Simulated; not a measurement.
# TmFeO2, a composed functional: a self-consistent calculation at fixed positions

Program: an electronic-structure code (development build), plane waves with its own PAW datasets. The cell is a known structure type with other elements put in, at an estimated volume. It was generated, and needn't be a real material.

## Input

Lengths are in Å, energies in eV and positions fractional. Keys for the starting density, mixing and convergence are left out.

```yaml
crystal:
  lattice:
    - [3.810267, 0.0, 0.0]
    - [0.0, 3.810267, 0.0]
    - [0.0, 0.0, 3.317394]
  atoms:
    - { symbol: Tm, position: [0.5, 0.5, 0.5] }
    - { symbol: Fe, position: [0.0, 0.0, 0.0] }
    - { symbol: O, position: [0.5, 0.0, 0.0] }
    - { symbol: O, position: [0.0, 0.5, 0.0] }
kpoints:
  mp_grid: { grid: [3, 3, 4], shift: [0, 0, 0] }
magnetization:
  spin_polarized: false
scf:
  occupations: { method: fermi_dirac, width: 0.0193 }
hamiltonian:
  pseudopotentials: { kind: paw }
  xc: { preset: r2scan0, exx: 0.234 }
basis:
  ecutwfc: 500
```

## Result

The hybrid ran on the mesh above. Its free energy and density were then corrected to a 5×5×5 mesh, by adding the change that an r2SCAN run showed between the two meshes.

- Free energy: -18538.6030 eV per cell, -4634.6508 eV per atom (its zero depends on the PAW datasets)
- Valence electrons: 51
- k-points at the start of the run: 9
- Spin: not polarised

Electrons near each atom are the smooth valence density's integral over a sphere (radii in Å: Tm 1.40, Fe 1.40, O 0.95). The spheres may overlap, only waves up to 11 Å⁻¹ are summed, and the values aren't ionic charges.

| Atom | Electrons |
|---|---|
| Tm 1 | 20.63 |
| Fe 2 | 16.60 |
| O 3 | 5.79 |
| O 4 | 5.79 |

Long-wave Fourier components of the smooth valence density, as its integral over the cell times exp(-iG·r), in electrons:

| h k l | d, Å | Re | Im |
|---|---|---|---|
| 0 1 0 | 3.810 | -4.73 | 0.00 |
| 1 0 0 | 3.810 | -4.73 | 0.00 |
| 0 0 1 | 3.317 | 5.07 | 0.00 |
| 1 1 0 | 2.694 | 17.0 | 0.00 |
| 1 -1 0 | 2.694 | 17.0 | 0.00 |
| 0 1 1 | 2.502 | 24.1 | 0.00 |
| 0 1 -1 | 2.502 | 24.1 | 0.00 |
| 1 0 1 | 2.502 | 24.1 | 0.00 |
| 1 0 -1 | 2.502 | 24.1 | 0.00 |
| 1 1 1 | 2.091 | -9.69 | 0.00 |
| 1 1 -1 | 2.091 | -9.69 | 0.00 |
| 1 -1 1 | 2.091 | -9.69 | 0.00 |
| 1 -1 -1 | 2.091 | -9.69 | 0.00 |
| 0 2 0 | 1.905 | 24.7 | 0.00 |

A later search on this cell and these settings reached a state 73 meV per atom lower, so the state above isn't the ground state.
